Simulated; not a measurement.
# GaO2Cu, a composed functional: a self-consistent calculation at fixed positions

Program: an electronic-structure code (development build), plane waves with its own PAW datasets. The cell matches entry 1537363 of the Crystallography Open Database, at 1.046 times its volume per atom.

## Input

Lengths are in Å, energies in eV and positions fractional. Keys for the starting density, mixing and convergence are left out.

```yaml
crystal:
  lattice:
    - [6.0554855, 0.0, 0.0]
    - [5.27562098, 2.97265874, 0.0]
    - [5.27562098, 1.38403267, 2.63080699]
  atoms:
    - { symbol: Ga, position: [0.5, 0.5, 0.5] }
    - { symbol: O, position: [0.11, 0.11, 0.11] }
    - { symbol: O, position: [0.89, 0.89, 0.89] }
    - { symbol: Cu, position: [0.0, 0.0, 0.0] }
kpoints:
  mp_grid: { grid: [7, 7, 7], shift: [0.0, 0.0, 0.0] }
magnetization:
  spin_polarized: false
scf:
  occupations: { method: fermi_dirac }
  lower_state_search: "off"
hamiltonian:
  pseudopotentials: { kind: paw }
  xc:
    exchange: { pbe: { weight: 1.0, kappa: 1.182, mu: 0.1463 } }
    correlation: lda
basis:
  ecutwfc: 420
```

## Result

- Free energy: -11552.1932 eV per cell, -2888.0483 eV per atom (its zero depends on the PAW datasets)
- Energy extrapolated to zero smearing: -11552.1928 eV per cell
- Valence electrons: 44
- k-points at the start of the run: 44
- Spin: not polarised

Electrons near each atom are the smooth valence density's integral over a sphere (radii in Å: Ga 1.40, O 0.95, Cu 1.40). The spheres may overlap, only waves up to 11 Å⁻¹ are summed, and the values aren't ionic charges.

| Atom | Electrons |
|---|---|
| Ga 1 | 12.58 |
| O 2 | 5.76 |
| O 3 | 5.76 |
| Cu 4 | 18.66 |

Long-wave Fourier components of the smooth valence density, as its integral over the cell times exp(-iG·r), in electrons:

| h k l | d, Å | Re | Im |
|---|---|---|---|
| 1 1 1 | 5.790 | 0.68 | 0.00 |
| 2 2 2 | 2.895 | 18.5 | 0.00 |
| 1 0 0 | 2.631 | 11.6 | 0.00 |
| 0 0 1 | 2.631 | 11.6 | 0.00 |
| 0 1 0 | 2.631 | 11.6 | 0.00 |
| 0 1 1 | 2.545 | 23.1 | 0.00 |
| 1 1 0 | 2.545 | 23.1 | 0.00 |
| 1 0 1 | 2.545 | 23.1 | 0.00 |
| 2 1 1 | 2.269 | 13.6 | 0.00 |
| 1 2 1 | 2.269 | 13.6 | 0.00 |
| 1 1 2 | 2.269 | 13.6 | 0.00 |
| 1 2 2 | 2.113 | -1.60 | 0.00 |
| 2 2 1 | 2.113 | -1.60 | 0.00 |
| 2 1 2 | 2.113 | -1.60 | 0.00 |

This state isn't known to be the ground state.
